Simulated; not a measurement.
# TiTe, PBE +U: a self-consistent calculation at fixed positions

Program: an electronic-structure code (development build), plane waves with its own PAW datasets. The cell is a known structure type with other elements put in, at an estimated volume. It was generated, and needn't be a real material.

## Input

Lengths are in Å, energies in eV and positions fractional. Keys for the starting density, mixing and convergence are left out.

```yaml
crystal:
  lattice:
    - [0.0, 3.08299381, 3.08299381]
    - [3.08299381, 0.0, 3.08299381]
    - [3.08299381, 3.08299381, 0.0]
  atoms:
    - { symbol: Ti, position: [0.0, 0.0, 0.0], spin: 1.0 }
    - { symbol: Te, position: [0.5, 0.5, 0.5] }
kpoints:
  mp_grid: { grid: [5, 5, 5], shift: [0.0, 0.0, 0.0] }
magnetization:
  spin_polarized: true
scf:
  occupations: { method: fermi_dirac }
hamiltonian:
  pseudopotentials: { kind: paw }
  xc: pbe
  hubbard:
    sites: [{ species: Ti, l: d, u_eff: 6.97 }]
    projectors: all-electron-ortho-atomic
basis:
  ecutwfc: 420
```

## Result

- Free energy: -9477.8287 eV per cell, -4738.9144 eV per atom (its zero depends on the PAW datasets)
- Energy extrapolated to zero smearing: -9477.8287 eV per cell
- Valence electrons: 28
- k-points at the start of the run: 63 (the crystal's symmetry wasn't imposed)
- Spin: collinear
- Total spin moment of the cell: about 2.0 μB

Electrons near each atom are the smooth valence density's integral over a sphere (radii in Å: Ti 1.40, Te 1.40). The spheres may overlap, only waves up to 11 Å⁻¹ are summed, and the values aren't ionic charges. The spin moments are the program's own, from other spheres that don't overlap.

| Atom | Electrons | Spin moment, μB |
|---|---|---|
| Ti 1 | 10.37 | 1.79 |
| Te 2 | 14.26 | -0.04 |

Eigenvalues of the Hubbard occupation matrices (spin up; spin down):

- Ti 1 3d: 0.02 0.10 0.10 0.99 0.99; 0.01 0.01 0.02 0.08 0.08

Long-wave Fourier components of the smooth valence density, as its integral over the cell times exp(-iG·r), in electrons:

| h k l | d, Å | Re | Im |
|---|---|---|---|
| 0 0 1 | 3.560 | -2.72 | 0.00 |
| 0 1 0 | 3.560 | -2.72 | 0.00 |
| 1 0 0 | 3.560 | -2.69 | 0.00 |
| 1 1 1 | 3.560 | -2.72 | 0.00 |
| 0 1 1 | 3.083 | 17.0 | 0.00 |
| 1 0 1 | 3.083 | 17.0 | 0.00 |
| 1 1 0 | 3.083 | 17.0 | 0.00 |
| 0 1 -1 | 2.180 | 12.0 | 0.00 |
| 1 0 -1 | 2.180 | 12.2 | 0.00 |
| 1 1 2 | 2.180 | 12.0 | 0.00 |
| 1 2 1 | 2.180 | 12.0 | 0.00 |
| 1 -1 0 | 2.180 | 12.2 | 0.00 |
| 2 1 1 | 2.180 | 12.2 | 0.00 |
| 0 1 2 | 1.859 | -0.83 | 0.00 |

This state isn't known to be the ground state.
